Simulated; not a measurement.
# MoSe6AgP2, RPBE: a self-consistent calculation at fixed positions

Program: an electronic-structure code (development build), plane waves with its own PAW datasets. The cell is a known structure type with other elements put in, at an estimated volume. It was generated, and needn't be a real material.

## Input

Lengths are in Å, energies in eV and positions fractional. Keys for the starting density, mixing and convergence are left out.

```yaml
crystal:
  lattice:
    - [6.462334, 0.0, 0.0]
    - [3.231167, -5.616408, 0.0]
    - [2.059336, 0.0, -6.812264]
  atoms:
    - { symbol: Mo, position: [0.327, 0.346, 0.0] }
    - { symbol: Se, position: [0.3872, 0.6594, 0.7402] }
    - { symbol: Se, position: [0.9534, 0.6594, 0.2598] }
    - { symbol: Ag, position: [0.668, 0.664, 0.0] }
    - { symbol: Se, position: [0.7231, 0.0476, 0.7484] }
    - { symbol: Se, position: [0.2293, 0.0476, 0.2516] }
    - { symbol: P, position: [0.0511, 0.0, 0.8354] }
    - { symbol: P, position: [0.9489, 0.0, 0.1646] }
    - { symbol: Se, position: [0.5641, 0.3214, 0.2547] }
    - { symbol: Se, position: [0.1145, 0.3214, 0.7453] }
kpoints:
  mp_grid: { grid: [4, 3, 3], shift: [0.5, 0.0, 0.0] }
magnetization:
  spin_polarized: false
scf:
  occupations: { method: fermi_dirac }
  lower_state_search: "off"
hamiltonian:
  pseudopotentials: { kind: paw }
  xc: rpbe
basis:
  ecutwfc: 420
```

## Result

- Free energy: -46931.0488 eV per cell, -4693.1049 eV per atom (its zero depends on the PAW datasets)
- Energy extrapolated to zero smearing: -46930.8939 eV per cell
- Valence electrons: 139
- k-points at the start of the run: 18
- Spin: not polarised

Electrons near each atom are the smooth valence density's integral over a sphere (radii in Å: Mo 1.40, Se 1.40, Ag 1.40, P 1.39). The spheres may overlap, only waves up to 11 Å⁻¹ are summed, and the values aren't ionic charges.

| Atom | Electrons |
|---|---|
| Mo 1 | 12.51 |
| Se 2 | 15.07 |
| Se 3 | 15.07 |
| Ag 4 | 17.85 |
| Se 5 | 15.05 |
| Se 6 | 15.05 |
| P 7 | 4.96 |
| P 8 | 4.96 |
| Se 9 | 15.01 |
| Se 10 | 15.01 |

Long-wave Fourier components of the smooth valence density, as its integral over the cell times exp(-iG·r), in electrons:

| h k l | d, Å | Re | Im |
|---|---|---|---|
| 0 0 1 | 6.812 | 30.8 | 0.00 |
| 0 1 0 | 5.616 | -8.41 | -5.12 |
| 1 0 0 | 5.419 | -6.90 | -4.53 |
| 1 1 0 | 5.419 | -6.89 | 4.53 |
| 1 0 1 | 4.887 | -8.02 | 0.14 |
| 1 1 1 | 4.887 | -8.02 | -0.15 |
| 0 1 1 | 4.333 | -9.81 | 4.19 |
| 0 1 -1 | 4.333 | -9.80 | 4.19 |
| 1 0 -1 | 3.798 | -10.7 | 8.87 |
| 1 1 -1 | 3.798 | -10.7 | -8.87 |
| 0 0 2 | 3.406 | -49.4 | 0.00 |
| 1 0 2 | 3.283 | -12.7 | 12.8 |
| 1 1 2 | 3.283 | -12.7 | -12.8 |
| 1 2 0 | 3.203 | 23.5 | -0.37 |

This state isn't known to be the ground state.
